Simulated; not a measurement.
# S6P2Tl2, r2SCAN: a self-consistent calculation at fixed positions

Program: an electronic-structure code (development build), plane waves with its own PAW datasets. The cell is disordered. It was generated, and needn't be a real material.

## Input

Lengths are in Å, energies in eV and positions fractional. Keys for the starting density, mixing and convergence are left out.

```yaml
crystal:
  lattice:
    - [6.378985, 1.036215, -0.819611]
    - [-0.364646, 6.353109, 0.1222]
    - [-0.142951, -1.444243, 6.146077]
  atoms:
    - { symbol: S, position: [0.057222, 0.26478, 0.229775] }
    - { symbol: S, position: [0.003742, 0.568235, 0.609757] }
    - { symbol: P, position: [0.329115, 0.885436, 0.054586] }
    - { symbol: P, position: [0.094508, 0.990461, 0.630935] }
    - { symbol: Tl, position: [0.612678, 0.373373, 0.661768] }
    - { symbol: Tl, position: [0.915078, 0.799488, 0.128456] }
    - { symbol: S, position: [0.307316, 0.643157, 0.384562] }
    - { symbol: S, position: [0.675641, 0.511101, 0.256094] }
    - { symbol: S, position: [0.249519, 0.364263, 0.912448] }
    - { symbol: S, position: [0.61861, 0.127496, 0.001598] }
kpoints:
  mp_grid: { grid: [3, 3, 3], shift: [0.5, 0.0, 0.5] }
magnetization:
  spin_polarized: false
scf:
  occupations: { method: fermi_dirac }
  lower_state_search: "off"
hamiltonian:
  pseudopotentials: { kind: paw }
  xc: r2scan
basis:
  ecutwfc: 500
```

## Result

- Free energy: -29862.2977 eV per cell, -2986.2298 eV per atom (its zero depends on the PAW datasets)
- Energy extrapolated to zero smearing: -29862.1860 eV per cell
- Valence electrons: 72
- k-points at the start of the run: 14
- Spin: not polarised

Electrons near each atom are the smooth valence density's integral over a sphere (radii in Å: S 1.32, P 1.39, Tl 1.40). The spheres may overlap, only waves up to 11 Å⁻¹ are summed, and the values aren't ionic charges.

| Atom | Electrons |
|---|---|
| S 1 | 4.92 |
| S 2 | 4.96 |
| P 3 | 3.83 |
| P 4 | 3.80 |
| Tl 5 | 11.16 |
| Tl 6 | 11.19 |
| S 7 | 4.98 |
| S 8 | 5.02 |
| S 9 | 4.94 |
| S 10 | 5.03 |

Long-wave Fourier components of the smooth valence density, as the integral over the cell of the density times exp(-iG·r), in electrons:

| h k l | d, Å | Re | Im |
|---|---|---|---|
| 1 0 0 | 6.393 | 4.48 | 3.43 |
| 0 1 0 | 6.212 | -10.2 | -0.53 |
| 0 0 1 | 6.092 | 4.83 | -4.43 |
| 0 1 -1 | 4.846 | -0.53 | 5.72 |
| 1 0 -1 | 4.825 | 1.22 | 8.96 |
| 1 1 0 | 4.607 | 7.59 | 7.97 |
| 1 -1 0 | 4.317 | 3.52 | -13.5 |
| 1 1 -1 | 4.251 | -7.40 | 3.03 |
| 1 0 1 | 4.087 | 2.43 | -7.11 |
| 0 1 1 | 3.980 | 20.9 | -1.97 |
| 1 -1 1 | 3.563 | 8.65 | -2.14 |
| 1 -1 -1 | 3.483 | -2.43 | 5.60 |
| 1 1 1 | 3.283 | -9.72 | 10.5 |
| 2 0 0 | 3.197 | 2.82 | -6.20 |

This state isn't known to be the ground state.
